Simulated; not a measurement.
# Rh4Pd2, r2SCAN with spin-orbit coupling: a self-consistent calculation at fixed positions

Program: an electronic-structure code (development build), plane waves with its own PAW datasets. The cell is a known structure type with other elements put in, at an estimated volume. It was generated, and needn't be a real material.

## Input

Lengths are in Å, energies in eV and positions fractional. Keys for the starting density, mixing and convergence are left out.

```yaml
crystal:
  lattice:
    - [0.0, 3.396414, 3.396414]
    - [3.396414, 0.0, 3.396414]
    - [3.396414, 3.396414, 0.0]
  atoms:
    - { symbol: Rh, position: [0.625, 0.625, 0.625] }
    - { symbol: Rh, position: [0.125, 0.625, 0.625] }
    - { symbol: Rh, position: [0.625, 0.625, 0.125] }
    - { symbol: Rh, position: [0.625, 0.125, 0.625] }
    - { symbol: Pd, position: [0.0, 0.0, 0.0] }
    - { symbol: Pd, position: [0.25, 0.25, 0.25] }
kpoints:
  mp_grid: { grid: [5, 5, 5], shift: [0.0, 0.0, 0.0] }
magnetization:
  noncollinear: true
  spin_orbit: true
scf:
  occupations: { method: methfessel_paxton, width: 0.1505 }
hamiltonian:
  pseudopotentials: { kind: paw_fr }
  xc: r2scan
basis:
  ecutwfc: 500
```

## Result

- Free energy: -39586.8034 eV per cell, -6597.8006 eV per atom (its zero depends on the PAW datasets)
- Energy extrapolated to zero smearing: -39586.8024 eV per cell
- Valence electrons: 104
- k-points at the start of the run: 10
- Spin: spinor wavefunctions, with every site's spin moment under 0.01 μB

Electrons near each atom are the smooth valence density's integral over a sphere (radii in Å: Rh 1.40, Pd 1.40). The spheres may overlap, only waves up to 11 Å⁻¹ are summed, and the values aren't ionic charges.

| Atom | Electrons |
|---|---|
| Rh 1 | 17.01 |
| Rh 2 | 17.01 |
| Rh 3 | 17.01 |
| Rh 4 | 17.01 |
| Pd 5 | 17.41 |
| Pd 6 | 17.41 |

Long-wave Fourier components of the smooth valence density, as its integral over the cell times exp(-iG·r), in electrons:

| h k l | d, Å | Re | Im |
|---|---|---|---|
| 0 0 1 | 3.922 | -4.26 | 4.26 |
| 0 1 0 | 3.922 | -4.26 | 4.26 |
| 1 0 0 | 3.922 | -4.26 | 4.26 |
| 1 1 1 | 3.922 | -4.26 | -4.26 |
| 0 1 -1 | 2.402 | 18.8 | 0.00 |
| 1 0 -1 | 2.402 | 18.8 | 0.00 |
| 1 1 2 | 2.402 | 18.8 | 0.00 |
| 1 2 1 | 2.402 | 18.8 | 0.00 |
| 1 -1 0 | 2.402 | 18.8 | 0.00 |
| 2 1 1 | 2.402 | 18.8 | 0.00 |
| 0 1 2 | 2.048 | 17.5 | 17.5 |
| 0 2 1 | 2.048 | 17.5 | 17.5 |
| 1 0 2 | 2.048 | 17.5 | 17.5 |
| 1 1 -1 | 2.048 | 17.5 | -17.5 |

A later search on this cell and these settings reached a state 18 meV per atom lower, so the state above isn't the ground state.
